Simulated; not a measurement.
# Cl6Ir2, PBE: a self-consistent calculation at fixed positions

Program: an electronic-structure code (development build), plane waves with its own PAW datasets. The cell is a known structure type with other elements put in, at an estimated volume. It was generated, and needn't be a real material.

## Input

Lengths are in Å, energies in eV and positions fractional. Keys for the starting density, mixing and convergence are left out.

```yaml
crystal:
  lattice:
    - [2.82725069, -2.02262324, -5.11336952]
    - [0.0, 3.47624506, -5.11336952]
    - [3.93389754, 2.02262324, 5.11336952]
  atoms:
    - { symbol: Cl, position: [0.917, 0.583, 0.75] }
    - { symbol: Cl, position: [0.25, 0.917, 0.75] }
    - { symbol: Cl, position: [0.583, 0.25, 0.75] }
    - { symbol: Cl, position: [0.083, 0.417, 0.25] }
    - { symbol: Cl, position: [0.75, 0.083, 0.25] }
    - { symbol: Cl, position: [0.417, 0.75, 0.25] }
    - { symbol: Ir, position: [0.0, 0.0, 0.0] }
    - { symbol: Ir, position: [0.5, 0.5, 0.5] }
kpoints:
  mp_grid: { grid: [4, 4, 3], shift: [0.5, 0.5, 0.0] }
magnetization:
  spin_polarized: false
scf:
  occupations: { method: gaussian, width: 0.0117 }
  lower_state_search: "off"
hamiltonian:
  pseudopotentials: { kind: paw }
  xc: pbe
basis:
  ecutwfc: 420
```

## Result

- Free energy: -30349.5748 eV per cell, -3793.6968 eV per atom (its zero depends on the PAW datasets)
- Energy extrapolated to zero smearing: -30349.5748 eV per cell
- Valence electrons: 76
- k-points at the start of the run: 16
- Spin: not polarised

Electrons near each atom are the smooth valence density's integral over a sphere (radii in Å: Cl 1.28, Ir 1.40). The spheres may overlap, only waves up to 11 Å⁻¹ are summed, and the values aren't ionic charges.

| Atom | Electrons |
|---|---|
| Cl 1 | 6.14 |
| Cl 2 | 6.14 |
| Cl 3 | 6.14 |
| Cl 4 | 6.14 |
| Cl 5 | 6.14 |
| Cl 6 | 6.14 |
| Ir 7 | 15.56 |
| Ir 8 | 15.56 |

Long-wave Fourier components of the smooth valence density, as its integral over the cell times exp(-iG·r), in electrons:

| h k l | d, Å | Re | Im |
|---|---|---|---|
| 1 0 -1 | 4.548 | 26.0 | 0.00 |
| 1 1 0 | 4.548 | 26.0 | 0.00 |
| 0 1 -1 | 4.548 | 26.0 | 0.00 |
| 1 0 1 | 3.356 | 21.5 | 0.00 |
| 1 1 -2 | 3.356 | 21.5 | 0.00 |
| 0 1 1 | 3.356 | 21.5 | 0.00 |
| 2 1 -1 | 3.092 | 9.49 | 0.00 |
| 1 2 -1 | 3.092 | 9.49 | 0.00 |
| 1 -1 0 | 3.092 | 9.49 | 0.00 |
| 0 0 2 | 2.871 | -0.34 | 0.00 |
| 2 1 0 | 2.722 | -15.4 | 0.00 |
| 2 1 -2 | 2.722 | 15.4 | 0.00 |
| 1 -1 -1 | 2.722 | -15.4 | 0.00 |
| 1 2 0 | 2.722 | 15.4 | 0.00 |

This state isn't known to be the ground state.
